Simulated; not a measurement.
# LaCuGa3NBrH4, r2SCAN: a self-consistent calculation at fixed positions

Program: an electronic-structure code (development build), plane waves with its own PAW datasets. The cell is a stack of two films. It was generated, and needn't be a real material.

## Input

Lengths are in Å, energies in eV and positions fractional. Keys for the starting density, mixing and convergence are left out.

```yaml
crystal:
  lattice:
    - [4.104129, -0.002012, -0.011692]
    - [0.002012, -4.100712, 0.006056]
    - [-0.026801, -0.013882, 9.4547]
  atoms:
    - { symbol: La, position: [0.381793, 0.711502, 0.372427] }
    - { symbol: Cu, position: [0.880055, 0.220228, 0.503527] }
    - { symbol: Ga, position: [0.396701, 0.230779, 0.082996] }
    - { symbol: Ga, position: [0.887852, 0.736938, 0.08626] }
    - { symbol: Ga, position: [0.88754, 0.217917, 0.239189] }
    - { symbol: "N", position: [0.996788, 0.023392, 0.629795] }
    - { symbol: Br, position: [0.480628, 0.514271, 0.813394] }
    - { symbol: H, position: [0.139089, 0.172977, 0.683379] }
    - { symbol: H, position: [0.854169, 0.169161, 0.964379] }
    - { symbol: H, position: [0.861309, 0.882822, 0.678354] }
    - { symbol: H, position: [0.135065, 0.879836, 0.960318] }
kpoints:
  mp_grid: { grid: [5, 5, 2], shift: [0.5, 0.0, 0.0] }
magnetization:
  spin_polarized: false
scf:
  occupations: { method: gaussian, width: 0.0505 }
  lower_state_search: "off"
hamiltonian:
  pseudopotentials: { kind: paw }
  xc: r2scan
basis:
  ecutwfc: 500
```

## Result

- Free energy: -27505.7128 eV per cell, -2500.5193 eV per atom (its zero depends on the PAW datasets)
- Energy extrapolated to zero smearing: -27505.7099 eV per cell
- Valence electrons: 85
- k-points at the start of the run: 26
- Spin: not polarised

Electrons near each atom are the smooth valence density's integral over a sphere (radii in Å: La 1.40, Cu 1.40, Ga 1.40, N 1.02, Br 1.40, H 0.66). The spheres may overlap, only waves up to 11 Å⁻¹ are summed, and the values aren't ionic charges.

| Atom | Electrons |
|---|---|
| La 1 | 8.23 |
| Cu 2 | 19.79 |
| Ga 3 | 11.94 |
| Ga 4 | 12.14 |
| Ga 5 | 12.37 |
| N 6 | 5.89 |
| Br 7 | 6.05 |
| H 8 | 1.01 |
| H 9 | 0.52 |
| H 10 | 1.14 |
| H 11 | 0.61 |

Long-wave Fourier components of the smooth valence density, as its integral over the cell times exp(-iG·r), in electrons:

| h k l | d, Å | Re | Im |
|---|---|---|---|
| 0 0 1 | 9.455 | -2.64 | -19.9 |
| 0 0 2 | 4.727 | 12.8 | -15.6 |
| 1 0 0 | 4.104 | 16.8 | 13.9 |
| 0 1 0 | 4.101 | 5.67 | -20.9 |
| 1 0 -1 | 3.772 | -16.8 | -3.49 |
| 0 1 1 | 3.766 | -10.7 | 10.7 |
| 0 1 -1 | 3.758 | 0.05 | 12.7 |
| 1 0 1 | 3.757 | -7.94 | -12.0 |
| 0 0 3 | 3.151 | -11.9 | -9.70 |
| 1 0 -2 | 3.108 | 0.84 | 14.9 |
| 0 1 2 | 3.102 | -3.02 | -13.7 |
| 0 1 -2 | 3.093 | 9.75 | 1.56 |
| 1 0 2 | 3.090 | 10.5 | -5.74 |
| 1 1 0 | 2.902 | 16.5 | -3.71 |

This state isn't known to be the ground state.
